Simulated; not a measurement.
# CeRbTe2, PBE: a self-consistent calculation at fixed positions

Program: an electronic-structure code (development build), plane waves with its own PAW datasets. The cell is disordered. It was generated, and needn't be a real material.

## Input

Lengths are in Å, energies in eV and positions fractional. Keys for the starting density, mixing and convergence are left out.

```yaml
crystal:
  lattice:
    - [5.21797, 0.546389, -0.239521]
    - [-0.514839, 5.3893, -0.698034]
    - [0.677541, 1.38188, 5.950074]
  atoms:
    - { symbol: Ce, position: [0.53678, 0.099118, 0.554106] }
    - { symbol: Rb, position: [0.470794, 0.572129, 0.038236] }
    - { symbol: Te, position: [0.033098, 0.683809, 0.628787] }
    - { symbol: Te, position: [0.995341, 0.157564, 0.917214] }
kpoints:
  mp_grid: { grid: [4, 4, 3], shift: [0.5, 0.5, 0.5] }
magnetization:
  spin_polarized: false
scf:
  occupations: { method: fermi_dirac }
  lower_state_search: "off"
hamiltonian:
  pseudopotentials: { kind: paw }
  xc: pbe
basis:
  ecutwfc: 420
```

## Result

- Free energy: -23804.4508 eV per cell, -5951.1127 eV per atom (its zero depends on the PAW datasets)
- Energy extrapolated to zero smearing: -23804.2271 eV per cell
- Valence electrons: 53
- k-points at the start of the run: 24
- Spin: not polarised

Electrons near each atom are the smooth valence density's integral over a sphere (radii in Å: Ce 1.40, Rb 1.40, Te 1.40). The spheres may overlap, only waves up to 11 Å⁻¹ are summed, and the values aren't ionic charges.

| Atom | Electrons |
|---|---|
| Ce 1 | 9.23 |
| Rb 2 | 7.47 |
| Te 3 | 14.05 |
| Te 4 | 14.07 |

Long-wave Fourier components of the smooth valence density, as its integral over the cell times exp(-iG·r), in electrons:

| h k l | d, Å | Re | Im |
|---|---|---|---|
| 0 0 1 | 6.098 | 0.87 | 18.3 |
| 0 1 0 | 5.437 | 2.78 | -0.88 |
| 1 0 0 | 5.231 | 11.8 | -1.68 |
| 0 1 1 | 4.246 | -2.36 | -7.03 |
| 1 0 1 | 4.155 | 3.92 | 12.8 |
| 0 1 -1 | 3.894 | -0.19 | -12.5 |
| 1 0 -1 | 3.809 | 2.05 | -13.0 |
| 1 1 0 | 3.783 | 5.15 | 5.06 |
| 1 -1 0 | 3.756 | -2.19 | 1.25 |
| 1 1 1 | 3.410 | 9.75 | -20.6 |
| 1 -1 1 | 3.203 | 19.4 | 13.2 |
| 1 -1 -1 | 3.194 | 13.5 | 21.3 |
| 1 1 -1 | 3.050 | 17.3 | -16.9 |
| 0 0 2 | 3.049 | 12.0 | -6.32 |

This state isn't known to be the ground state.
